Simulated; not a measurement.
# Sb4Pd2Nd2, r2SCAN: a self-consistent calculation at fixed positions

Program: an electronic-structure code (development build), plane waves with its own PAW datasets. The cell matches entry 1526716 of the Crystallography Open Database, at 0.988 times its volume per atom.

## Input

Lengths are in Å, energies in eV and positions fractional. Keys for the starting density, mixing and convergence are left out.

```yaml
crystal:
  lattice:
    - [4.42245803, 0.0, 0.0]
    - [0.0, 4.42245803, 0.0]
    - [0.0, 0.0, 9.66496329]
  atoms:
    - { symbol: Sb, position: [0.75, 0.25, 0.5] }
    - { symbol: Sb, position: [0.25, 0.75, 0.5] }
    - { symbol: Pd, position: [0.75, 0.25, 0.0], spin: 1.0 }
    - { symbol: Pd, position: [0.25, 0.75, 0.0], spin: 1.0 }
    - { symbol: Nd, position: [0.25, 0.25, 0.2546], spin: 3.0 }
    - { symbol: Nd, position: [0.75, 0.75, 0.7454], spin: 3.0 }
    - { symbol: Sb, position: [0.25, 0.25, 0.6545] }
    - { symbol: Sb, position: [0.75, 0.75, 0.3455] }
kpoints:
  mp_grid: { grid: [4, 4, 2], shift: [0.0, 0.0, 0.5] }
magnetization:
  spin_polarized: true
scf:
  occupations: { method: fermi_dirac }
hamiltonian:
  pseudopotentials: { kind: paw }
  xc: r2scan
basis:
  ecutwfc: 500
```

## Result

- Free energy: -54654.1330 eV per cell, -6831.7666 eV per atom (its zero depends on the PAW datasets)
- Energy extrapolated to zero smearing: -54654.0134 eV per cell
- Valence electrons: 124
- k-points at the start of the run: 16 (the crystal's symmetry wasn't imposed)
- Spin: collinear
- Total spin moment of the cell: about 7.7 μB

Electrons near each atom are the smooth valence density's integral over a sphere (radii in Å: Sb 1.40, Pd 1.40, Nd 1.40). The spheres may overlap, only waves up to 11 Å⁻¹ are summed, and the values aren't ionic charges. The spin moments are the program's own, from other spheres that don't overlap.

| Atom | Electrons | Spin moment, μB |
|---|---|---|
| Sb 1 | 13.63 | 0.03 |
| Sb 2 | 13.63 | 0.03 |
| Pd 3 | 17.04 | -0.03 |
| Pd 4 | 17.04 | -0.03 |
| Nd 5 | 11.61 | 3.45 |
| Nd 6 | 11.61 | 3.45 |
| Sb 7 | 13.49 | 0.04 |
| Sb 8 | 13.49 | 0.04 |

Long-wave Fourier components of the smooth valence density, as its integral over the cell times exp(-iG·r), in electrons:

| h k l | d, Å | Re | Im |
|---|---|---|---|
| 0 0 1 | 9.665 | -10.3 | 0.00 |
| 0 0 2 | 4.832 | 25.5 | 0.00 |
| 0 1 1 | 4.021 | 0.29 | 0.00 |
| 0 1 -1 | 4.021 | -0.29 | 0.00 |
| 1 0 1 | 4.021 | 0.29 | 0.00 |
| 1 0 -1 | 4.021 | -0.29 | 0.00 |
| 0 1 2 | 3.263 | -16.6 | 0.00 |
| 0 1 -2 | 3.263 | 16.7 | 0.00 |
| 1 0 2 | 3.263 | -16.6 | 0.00 |
| 1 0 -2 | 3.263 | 16.6 | 0.00 |
| 0 0 3 | 3.222 | 25.6 | 0.00 |
| 1 1 0 | 3.127 | 10.2 | 0.00 |
| 1 -1 0 | 3.127 | -10.2 | 0.00 |
| 1 1 1 | 2.975 | 15.9 | 0.00 |

This state isn't known to be the ground state. An open f shell has many self-consistent states, and a run often ends in a higher one.
